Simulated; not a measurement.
# Cu2W4O8, r2SCAN: a self-consistent calculation at fixed positions

Program: an electronic-structure code (development build), plane waves with its own PAW datasets. The cell is a known structure type with other elements put in, then strained and with its atoms displaced. It was generated, and needn't be a real material.

## Input

Lengths are in Å, energies in eV and positions fractional. Keys for the starting density, mixing and convergence are left out.

```yaml
crystal:
  lattice:
    - [0.040797, 4.523903, 4.4306]
    - [4.44422, 0.073284, 4.398113]
    - [4.509722, 4.556917, 0.007783]
  atoms:
    - { symbol: Cu, position: [0.984631, 0.038218, 0.973616] }
    - { symbol: Cu, position: [0.247914, 0.248128, 0.273612] }
    - { symbol: W, position: [0.646231, 0.626241, 0.63232] }
    - { symbol: W, position: [0.130556, 0.647642, 0.608656] }
    - { symbol: W, position: [0.63291, 0.605863, 0.137935] }
    - { symbol: W, position: [0.611558, 0.137108, 0.599443] }
    - { symbol: O, position: [0.404216, 0.383546, 0.389193] }
    - { symbol: O, position: [0.380237, 0.909791, 0.848595] }
    - { symbol: O, position: [0.386246, 0.368665, 0.852742] }
    - { symbol: O, position: [0.869106, 0.419201, 0.875036] }
    - { symbol: O, position: [0.853674, 0.387738, 0.380332] }
    - { symbol: O, position: [0.848287, 0.834475, 0.893572] }
    - { symbol: O, position: [0.38259, 0.841297, 0.388107] }
    - { symbol: O, position: [0.855738, 0.885811, 0.401598] }
kpoints:
  mp_grid: { grid: [4, 4, 4], shift: [0.5, 0.5, 0.0] }
magnetization:
  spin_polarized: false
scf:
  occupations: { method: fermi_dirac, width: 0.0654 }
  lower_state_search: "off"
hamiltonian:
  pseudopotentials: { kind: paw }
  xc: r2scan
basis:
  ecutwfc: 500
```

## Result

- Free energy: -59393.5920 eV per cell, -4242.3994 eV per atom (its zero depends on the PAW datasets)
- Energy extrapolated to zero smearing: -59393.5162 eV per cell
- Valence electrons: 142
- k-points at the start of the run: 32
- Spin: not polarised

Electrons near each atom are the smooth valence density's integral over a sphere (radii in Å: Cu 1.40, W 1.40, O 0.95). The spheres may overlap, only waves up to 11 Å⁻¹ are summed, and the values aren't ionic charges.

| Atom | Electrons |
|---|---|
| Cu 1 | 18.50 |
| Cu 2 | 18.42 |
| W 3 | 12.37 |
| W 4 | 12.52 |
| W 5 | 12.77 |
| W 6 | 12.83 |
| O 7 | 5.89 |
| O 8 | 5.69 |
| O 9 | 5.64 |
| O 10 | 5.80 |
| O 11 | 5.73 |
| O 12 | 5.75 |
| O 13 | 5.76 |
| O 14 | 5.77 |

Long-wave Fourier components of the smooth valence density, as its integral over the cell times exp(-iG·r), in electrons:

| h k l | d, Å | Re | Im |
|---|---|---|---|
| 1 1 1 | 5.192 | 0.94 | -4.76 |
| 0 0 1 | 5.180 | -5.26 | 0.97 |
| 1 0 0 | 5.130 | -0.48 | 3.15 |
| 0 1 0 | 5.080 | -0.88 | -4.43 |
| 1 0 1 | 4.503 | 3.83 | 6.66 |
| 0 1 1 | 4.456 | -2.23 | 1.25 |
| 1 1 0 | 4.410 | -1.68 | -3.06 |
| 1 1 2 | 3.205 | 29.5 | 4.50 |
| 2 1 1 | 3.165 | 30.9 | 4.29 |
| 1 0 -1 | 3.143 | 29.7 | 1.89 |
| 0 1 -1 | 3.136 | 28.3 | -5.00 |
| 1 -1 0 | 3.130 | 29.2 | -2.07 |
| 1 2 1 | 3.126 | 30.7 | -6.40 |
| 2 1 2 | 2.731 | 16.3 | -25.4 |

This state isn't known to be the ground state.
